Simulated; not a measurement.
# Nd2Ti2S2O5, PBE: a self-consistent calculation at fixed positions

Program: an electronic-structure code (development build), plane waves with its own PAW datasets. The cell is strained, with displaced atoms. It was generated, and needn't be a real material.

## Input

Lengths are in Å, energies in eV and positions fractional. Keys for the starting density, mixing and convergence are left out.

```yaml
crystal:
  lattice:
    - [-0.080226, 3.790581, 0.12092]
    - [3.723682, -0.080226, -0.101383]
    - [2.125482, 1.49289, -11.748944]
  atoms:
    - { symbol: Nd, position: [0.335284, 0.353636, 0.336285] }
    - { symbol: Nd, position: [0.682681, 0.675547, 0.669186] }
    - { symbol: Ti, position: [0.116357, 0.086478, 0.842658] }
    - { symbol: Ti, position: [0.934061, 0.96639, 0.150016] }
    - { symbol: S, position: [0.207413, 0.220552, 0.591057] }
    - { symbol: S, position: [0.779394, 0.818085, 0.394426] }
    - { symbol: O, position: [0.637956, 0.075668, 0.82112] }
    - { symbol: O, position: [0.10139, 0.607297, 0.815892] }
    - { symbol: O, position: [0.395896, 0.922342, 0.204288] }
    - { symbol: O, position: [0.946449, 0.422217, 0.18606] }
    - { symbol: O, position: [0.987598, 0.973615, 0.00394] }
kpoints:
  mp_grid: { grid: [5, 5, 2], shift: [0.5, 0.5, 0.0] }
magnetization:
  spin_polarized: false
scf:
  occupations: { method: fermi_dirac }
  lower_state_search: "off"
hamiltonian:
  pseudopotentials: { kind: paw }
  xc: pbe
basis:
  ecutwfc: 420
```

## Result

- Free energy: -24317.1814 eV per cell, -2210.6529 eV per atom (its zero depends on the PAW datasets)
- Energy extrapolated to zero smearing: -24316.6061 eV per cell
- Valence electrons: 94
- k-points at the start of the run: 26
- Spin: not polarised

Electrons near each atom are the smooth valence density's integral over a sphere (radii in Å: Nd 1.40, Ti 1.40, S 1.32, O 0.95). The spheres may overlap, only waves up to 11 Å⁻¹ are summed, and the values aren't ionic charges.

| Atom | Electrons |
|---|---|
| Nd 1 | 11.64 |
| Nd 2 | 11.57 |
| Ti 3 | 12.12 |
| Ti 4 | 12.25 |
| S 5 | 5.45 |
| S 6 | 5.51 |
| O 7 | 5.74 |
| O 8 | 5.77 |
| O 9 | 5.73 |
| O 10 | 5.76 |
| O 11 | 5.73 |

Long-wave Fourier components of the smooth valence density, as the integral over the cell of the density times exp(-iG·r), in electrons:

| h k l | d, Å | Re | Im |
|---|---|---|---|
| 0 0 1 | 11.729 | 5.40 | -0.43 |
| 0 0 2 | 5.865 | -25.2 | 1.49 |
| 0 0 3 | 3.910 | -10.5 | 0.20 |
| 1 0 0 | 3.771 | 14.4 | -1.85 |
| 0 1 1 | 3.701 | 12.3 | -0.32 |
| 1 0 1 | 3.699 | 12.9 | -0.44 |
| 0 1 0 | 3.643 | 14.0 | -0.30 |
| 1 0 -1 | 3.490 | 18.9 | -0.15 |
| 0 1 2 | 3.426 | 13.2 | -0.85 |
| 1 0 2 | 3.327 | 15.5 | -2.06 |
| 0 1 -1 | 3.293 | 18.2 | -0.21 |
| 1 0 -2 | 3.037 | -8.00 | 4.55 |
| 0 1 3 | 2.989 | -8.67 | 3.73 |
| 0 0 4 | 2.932 | -16.2 | -1.94 |

This state isn't known to be the ground state. Spin polarisation was switched off, and a magnetic state may lie much lower.
